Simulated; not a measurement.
# TmPd2Si2, r2SCAN: a self-consistent calculation at fixed positions

Program: an electronic-structure code (development build), plane waves with its own PAW datasets. The cell is strained, with displaced atoms. It was generated, and needn't be a real material.

## Input

Lengths are in Å, energies in eV and positions fractional. Keys for the starting density, mixing and convergence are left out.

```yaml
crystal:
  lattice:
    - [-0.022791, 4.029761, -0.021151]
    - [4.051215, -0.022791, 0.02393]
    - [1.98536, 2.028987, -4.883251]
  atoms:
    - { symbol: Tm, position: [0.972826, 0.975826, 0.036485] }
    - { symbol: Pd, position: [0.745619, 0.222574, 0.511665] }
    - { symbol: Pd, position: [0.263506, 0.713463, 0.505134] }
    - { symbol: Si, position: [0.384189, 0.365825, 0.23281] }
    - { symbol: Si, position: [0.623199, 0.623873, 0.734139] }
kpoints:
  mp_grid: { grid: [5, 5, 4], shift: [0.0, 0.5, 0.5] }
magnetization:
  spin_polarized: false
scf:
  occupations: { method: fermi_dirac }
  lower_state_search: standard
hamiltonian:
  pseudopotentials: { kind: paw }
  xc: r2scan
basis:
  ecutwfc: 500
```

## Result

- Free energy: -28175.4972 eV per cell, -5635.0994 eV per atom (its zero depends on the PAW datasets)
- Energy extrapolated to zero smearing: -28175.3201 eV per cell
- Valence electrons: 67
- k-points at the start of the run: 50
- Spin: not polarised

Electrons near each atom are the smooth valence density's integral over a sphere (radii in Å: Tm 1.40, Pd 1.40, Si 1.40). The spheres may overlap, only waves up to 11 Å⁻¹ are summed, and the values aren't ionic charges.

| Atom | Electrons |
|---|---|
| Tm 1 | 20.87 |
| Pd 2 | 17.82 |
| Pd 3 | 17.83 |
| Si 4 | 3.81 |
| Si 5 | 4.12 |

Long-wave Fourier components of the smooth valence density, as its integral over the cell times exp(-iG·r), in electrons:

| h k l | d, Å | Re | Im |
|---|---|---|---|
| 0 0 1 | 4.884 | -11.2 | -2.83 |
| 0 1 0 | 3.757 | 14.2 | 2.43 |
| 1 0 1 | 3.739 | 16.1 | -1.30 |
| 0 1 1 | 3.726 | 16.3 | -1.53 |
| 1 0 0 | 3.711 | 13.2 | 3.10 |
| 1 -1 0 | 2.873 | -4.63 | 5.34 |
| 1 1 1 | 2.841 | -5.18 | -1.03 |
| 0 1 -1 | 2.553 | 14.2 | 5.27 |
| 1 0 2 | 2.546 | 14.1 | -3.83 |
| 0 1 2 | 2.523 | 12.8 | -4.22 |
| 1 0 -1 | 2.520 | 15.2 | 5.44 |
| 1 -1 1 | 2.493 | 32.4 | -8.41 |
| 1 -1 -1 | 2.459 | 32.4 | -0.03 |
| 1 1 0 | 2.457 | 32.1 | 7.69 |

This state isn't known to be the ground state.
